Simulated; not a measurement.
# Fe4O4Cl4, PBE: a self-consistent calculation at fixed positions

Program: an electronic-structure code (development build), plane waves with its own PAW datasets. The cell is a slab in vacuum. It was generated, and needn't be a real material.

## Input

Lengths are in Å, energies in eV and positions fractional. Keys for the starting density, mixing and convergence are left out.

```yaml
crystal:
  lattice:
    - [3.326064, 0.0, 0.0]
    - [-0.03375, -3.765026, 0.0]
    - [0.0, 0.0, 29.31635983]
  atoms:
    - { symbol: Fe, position: [0.502832, 0.988487, 0.39287946] }
    - { symbol: Fe, position: [0.490363, 0.981364, 0.65342576] }
    - { symbol: Fe, position: [0.001156, 0.505099, 0.34431507] }
    - { symbol: Fe, position: [0.995924, 0.489864, 0.60326125] }
    - { symbol: O, position: [0.983878, 0.988721, 0.34370305] }
    - { symbol: O, position: [0.982641, 0.98776, 0.60678515] }
    - { symbol: O, position: [0.487853, 0.49909, 0.38948483] }
    - { symbol: O, position: [0.47664, 0.47588, 0.64931605] }
    - { symbol: Cl, position: [0.00591, 0.992837, 0.44818337] }
    - { symbol: Cl, position: [0.991809, 0.968175, 0.7100595] }
    - { symbol: Cl, position: [0.49394, 0.50387, 0.2899405] }
    - { symbol: Cl, position: [0.500704, 0.486542, 0.55014418] }
kpoints:
  mp_grid: { grid: [5, 5, 1], shift: [0.5, 0.0, 0.0] }
magnetization:
  spin_polarized: false
scf:
  occupations: { method: fermi_dirac }
  lower_state_search: "off"
hamiltonian:
  pseudopotentials: { kind: paw }
  xc: pbe
efield:
  axis: 3
  dipole_correction: true
  amplitude: -0.117
basis:
  ecutwfc: 420
```

## Result

- Free energy: -24508.5090 eV per cell, -2042.3758 eV per atom (its zero depends on the PAW datasets)
- Energy extrapolated to zero smearing: -24508.2505 eV per cell
- Valence electrons: 116
- k-points at the start of the run: 13
- Spin: not polarised

Electrons near each atom are the smooth valence density's integral over a sphere (radii in Å: Fe 1.40, O 0.95, Cl 1.28). The spheres may overlap, only waves up to 11 Å⁻¹ are summed, and the values aren't ionic charges.

| Atom | Electrons |
|---|---|
| Fe 1 | 16.14 |
| Fe 2 | 16.12 |
| Fe 3 | 16.27 |
| Fe 4 | 16.26 |
| O 5 | 5.63 |
| O 6 | 5.64 |
| O 7 | 5.65 |
| O 8 | 5.65 |
| Cl 9 | 6.19 |
| Cl 10 | 6.17 |
| Cl 11 | 6.20 |
| Cl 12 | 6.22 |

Long-wave Fourier components of the smooth valence density, as the integral over the cell of the density times exp(-iG·r), in electrons:

| h k l | d, Å | Re | Im |
|---|---|---|---|
| 0 0 1 | 29.316 | -75.9 | -0.74 |
| 0 0 2 | 14.658 | -6.32 | 0.02 |
| 0 0 3 | 9.772 | 60.2 | 1.88 |
| 0 0 4 | 7.329 | -56.8 | -3.06 |
| 0 0 5 | 5.863 | 23.1 | 2.10 |
| 0 0 6 | 4.886 | 4.61 | 0.36 |
| 0 0 7 | 4.188 | -14.5 | -2.20 |
| 0 1 0 | 3.765 | -0.14 | 2.75 |
| 0 1 1 | 3.734 | 0.47 | 7.84 |
| 0 1 -1 | 3.734 | -0.05 | -10.3 |
| 0 0 8 | 3.664 | 12.6 | 2.03 |
| 0 1 2 | 3.647 | -1.66 | 0.08 |
| 0 1 -2 | 3.647 | 0.85 | -3.02 |
| 0 1 3 | 3.513 | 2.71 | -21.2 |

This state isn't known to be the ground state. Spin polarisation was switched off, and a magnetic state may lie much lower.
